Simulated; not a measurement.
# Ba2Ge4Os2, PBEsol: a self-consistent calculation at fixed positions

Program: an electronic-structure code (development build), plane waves with its own PAW datasets. The cell is a known structure type with other elements put in, then strained and with its atoms displaced. It was generated, and needn't be a real material.

## Input

Lengths are in Å, energies in eV and positions fractional. Keys for the starting density, mixing and convergence are left out.

```yaml
crystal:
  lattice:
    - [4.192096, 0.1092, 0.023594]
    - [1.954245, -5.262465, -0.095679]
    - [-0.042897, -0.150483, -7.771821]
  atoms:
    - { symbol: Ba, position: [0.056787, 0.866037, 0.765226] }
    - { symbol: Ba, position: [0.940342, 0.124859, 0.198116] }
    - { symbol: Ge, position: [0.252161, 0.389967, 0.961001] }
    - { symbol: Ge, position: [0.675119, 0.675258, 0.429645] }
    - { symbol: Ge, position: [0.634914, 0.65686, 0.069925] }
    - { symbol: Ge, position: [0.275221, 0.31405, 0.549366] }
    - { symbol: Os, position: [0.843767, 0.454698, 0.747865] }
    - { symbol: Os, position: [0.147729, 0.571887, 0.270672] }
kpoints:
  mp_grid: { grid: [5, 4, 3], shift: [0.0, 0.0, 0.5] }
magnetization:
  spin_polarized: false
scf:
  occupations: { method: fermi_dirac }
  lower_state_search: "off"
hamiltonian:
  pseudopotentials: { kind: paw }
  xc: pbesol
basis:
  ecutwfc: 420
```

## Result

- Free energy: -51240.0047 eV per cell, -6405.0006 eV per atom (its zero depends on the PAW datasets)
- Energy extrapolated to zero smearing: -51239.9318 eV per cell
- Valence electrons: 108
- k-points at the start of the run: 31
- Spin: not polarised

Electrons near each atom are the smooth valence density's integral over a sphere (radii in Å: Ba 1.40, Ge 1.40, Os 1.40). The spheres may overlap, only waves up to 11 Å⁻¹ are summed, and the values aren't ionic charges.

| Atom | Electrons |
|---|---|
| Ba 1 | 7.55 |
| Ba 2 | 7.54 |
| Ge 3 | 13.31 |
| Ge 4 | 13.19 |
| Ge 5 | 13.12 |
| Ge 6 | 13.09 |
| Os 7 | 15.08 |
| Os 8 | 15.16 |

Long-wave Fourier components of the smooth valence density, as its integral over the cell times exp(-iG·r), in electrons:

| h k l | d, Å | Re | Im |
|---|---|---|---|
| 0 0 1 | 7.767 | 1.61 | -3.45 |
| 0 1 0 | 5.309 | -41.7 | 4.37 |
| 0 1 1 | 4.465 | 11.9 | 1.32 |
| 0 1 -1 | 4.305 | -16.0 | 0.28 |
| 1 0 0 | 3.967 | 8.81 | -3.42 |
| 0 0 2 | 3.884 | 1.13 | -0.70 |
| 1 1 0 | 3.828 | -22.0 | -4.42 |
| 1 0 -1 | 3.567 | 1.30 | -4.60 |
| 1 0 1 | 3.499 | -0.76 | 3.98 |
| 1 1 1 | 3.441 | 11.9 | -2.13 |
| 1 1 -1 | 3.426 | 2.16 | 1.12 |
| 0 1 2 | 3.194 | -9.39 | -7.95 |
| 0 1 -2 | 3.077 | 2.80 | -0.39 |
| 1 0 -2 | 2.809 | -23.6 | -8.62 |

This state isn't known to be the ground state.
